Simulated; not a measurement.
# Ba2CoO6WPt2Se4, r2SCAN: a self-consistent calculation at fixed positions

Program: an electronic-structure code (development build), plane waves with its own PAW datasets. The cell is a stack of two films. It was generated, and needn't be a real material.

## Input

Lengths are in Å, energies in eV and positions fractional. Keys for the starting density, mixing and convergence are left out.

```yaml
crystal:
  lattice:
    - [6.219603, -0.197786, -0.048776]
    - [-3.195616, 5.358702, 0.211584]
    - [-0.070559, 0.311025, 8.757457]
  atoms:
    - { symbol: Ba, position: [0.694903, 0.856346, 0.053884] }
    - { symbol: Ba, position: [0.373345, 0.192212, 0.301881] }
    - { symbol: Co, position: [0.686551, 0.833732, 0.427085] }
    - { symbol: O, position: [0.171597, 0.355062, 0.073196] }
    - { symbol: O, position: [0.695435, 0.351149, 0.07365] }
    - { symbol: O, position: [0.855752, 0.658227, 0.305719] }
    - { symbol: O, position: [0.332099, 0.662217, 0.279797] }
    - { symbol: O, position: [0.845463, 0.1995, 0.310877] }
    - { symbol: O, position: [0.197839, 0.831634, 0.064884] }
    - { symbol: W, position: [0.022258, 0.513822, 0.180316] }
    - { symbol: Pt, position: [0.555809, 0.190009, 0.60755] }
    - { symbol: Pt, position: [0.137476, 0.6102, 0.831873] }
    - { symbol: Se, position: [0.134577, 0.963346, 0.656153] }
    - { symbol: Se, position: [0.707911, 0.424832, 0.88149] }
    - { symbol: Se, position: [0.012139, 0.406449, 0.549937] }
    - { symbol: Se, position: [0.575237, 0.83681, 0.775689] }
kpoints:
  mp_grid: { grid: [4, 4, 2], shift: [0.5, 0.5, 0.5] }
magnetization:
  spin_polarized: false
scf:
  occupations: { method: gaussian, width: 0.1854 }
  lower_state_search: "off"
hamiltonian:
  pseudopotentials: { kind: paw }
  xc: r2scan
basis:
  ecutwfc: 500
```

## Result

- Free energy: -77855.2292 eV per cell, -4865.9518 eV per atom (its zero depends on the PAW datasets)
- Energy extrapolated to zero smearing: -77855.1534 eV per cell
- Valence electrons: 187
- k-points at the start of the run: 16
- Spin: not polarised

Electrons near each atom are the smooth valence density's integral over a sphere (radii in Å: Ba 1.40, Co 1.39, O 0.95, W 1.40, Pt 1.40, Se 1.40). The spheres may overlap, only waves up to 11 Å⁻¹ are summed, and the values aren't ionic charges.

| Atom | Electrons |
|---|---|
| Ba 1 | 7.50 |
| Ba 2 | 7.38 |
| Co 3 | 15.94 |
| O 4 | 5.65 |
| O 5 | 5.91 |
| O 6 | 5.63 |
| O 7 | 5.74 |
| O 8 | 5.70 |
| O 9 | 5.69 |
| W 10 | 13.31 |
| Pt 11 | 17.21 |
| Pt 12 | 17.09 |
| Se 13 | 15.15 |
| Se 14 | 15.77 |
| Se 15 | 14.86 |
| Se 16 | 15.30 |

Long-wave Fourier components of the smooth valence density, as its integral over the cell times exp(-iG·r), in electrons:

| h k l | d, Å | Re | Im |
|---|---|---|---|
| 0 0 1 | 8.740 | -7.53 | 14.0 |
| 1 -1 0 | 5.461 | -37.4 | 0.56 |
| 0 1 0 | 5.245 | -13.8 | 9.83 |
| 1 0 0 | 5.239 | 6.90 | 14.9 |
| 1 -1 -1 | 4.736 | -20.0 | 5.10 |
| 0 1 1 | 4.644 | -26.5 | 17.4 |
| 1 0 1 | 4.542 | 6.74 | -14.3 |
| 1 -1 1 | 4.534 | 4.04 | -18.1 |
| 1 0 -1 | 4.448 | -2.21 | 3.91 |
| 0 0 2 | 4.370 | -10.4 | -3.76 |
| 0 1 -1 | 4.364 | -21.6 | 0.34 |
| 1 -1 -2 | 3.496 | 21.5 | -7.24 |
| 0 1 2 | 3.480 | -26.5 | -29.4 |
| 1 0 2 | 3.396 | -20.7 | 0.21 |

This state isn't known to be the ground state.
